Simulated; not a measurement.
# DyCrO, PBE: a self-consistent calculation at fixed positions

Program: an electronic-structure code (development build), plane waves with its own PAW datasets. The system is an isolated atom, molecule or cluster in a periodic box.

## Input

Lengths are in Å, energies in eV and positions fractional. Keys for the starting density, mixing and convergence are left out.

```yaml
crystal:
  lattice:
    - [15.563335, 0.0, 0.0]
    - [0.0, 15.563335, 0.0]
    - [0.0, 0.0, 15.563335]
  atoms:
    - { symbol: Dy, position: [0.356835132, 0.5, 0.467574472] }
    - { symbol: Cr, position: [0.581937126, 0.5, 0.566432789] }
    - { symbol: O, position: [0.5, 0.5, 0.5] }
kpoints:
  mp_grid: { grid: [1, 1, 1], shift: [0.0, 0.0, 0.0] }
magnetization:
  spin_polarized: false
scf:
  occupations: { method: fermi_dirac }
  lower_state_search: "off"
hamiltonian:
  pseudopotentials: { kind: paw }
  xc: pbe
basis:
  ecutwfc: 420
```

## Result

- Free energy: -14540.3590 eV per cell, -4846.7863 eV per atom (its zero depends on the PAW datasets)
- Energy extrapolated to zero smearing: -14539.6908 eV per cell
- Valence electrons: 40
- k-points at the start of the run: 1
- Spin: not polarised

Electrons near each atom are the smooth valence density's integral over a sphere (radii in Å: Dy 1.40, Cr 1.40, O 0.95). The spheres may overlap, only waves up to 11 Å⁻¹ are summed, and the values aren't ionic charges.

| Atom | Electrons |
|---|---|
| Dy 1 | 17.82 |
| Cr 2 | 13.71 |
| O 3 | 5.69 |

Long-wave Fourier components of the smooth valence density, as its integral over the cell times exp(-iG·r), in electrons:

| h k l | d, Å | Re | Im |
|---|---|---|---|
| 0 0 1 | 15.563 | -37.6 | 1.65 |
| 0 1 0 | 15.563 | -39.1 | 0.00 |
| 1 0 0 | 15.563 | -30.1 | -8.37 |
| 0 1 1 | 11.005 | 36.8 | -1.61 |
| 0 1 -1 | 11.005 | 36.8 | 1.61 |
| 1 0 1 | 11.005 | 22.7 | 5.98 |
| 1 0 -1 | 11.005 | 33.9 | 10.8 |
| 1 1 0 | 11.005 | 29.5 | 8.18 |
| 1 -1 0 | 11.005 | 29.5 | 8.18 |
| 1 1 1 | 8.986 | -22.3 | -5.86 |
| 1 1 -1 | 8.986 | -33.2 | -10.6 |
| 1 -1 1 | 8.986 | -22.3 | -5.86 |
| 1 -1 -1 | 8.986 | -33.2 | -10.6 |
| 0 0 2 | 7.782 | 31.2 | -2.39 |

This state isn't known to be the ground state.
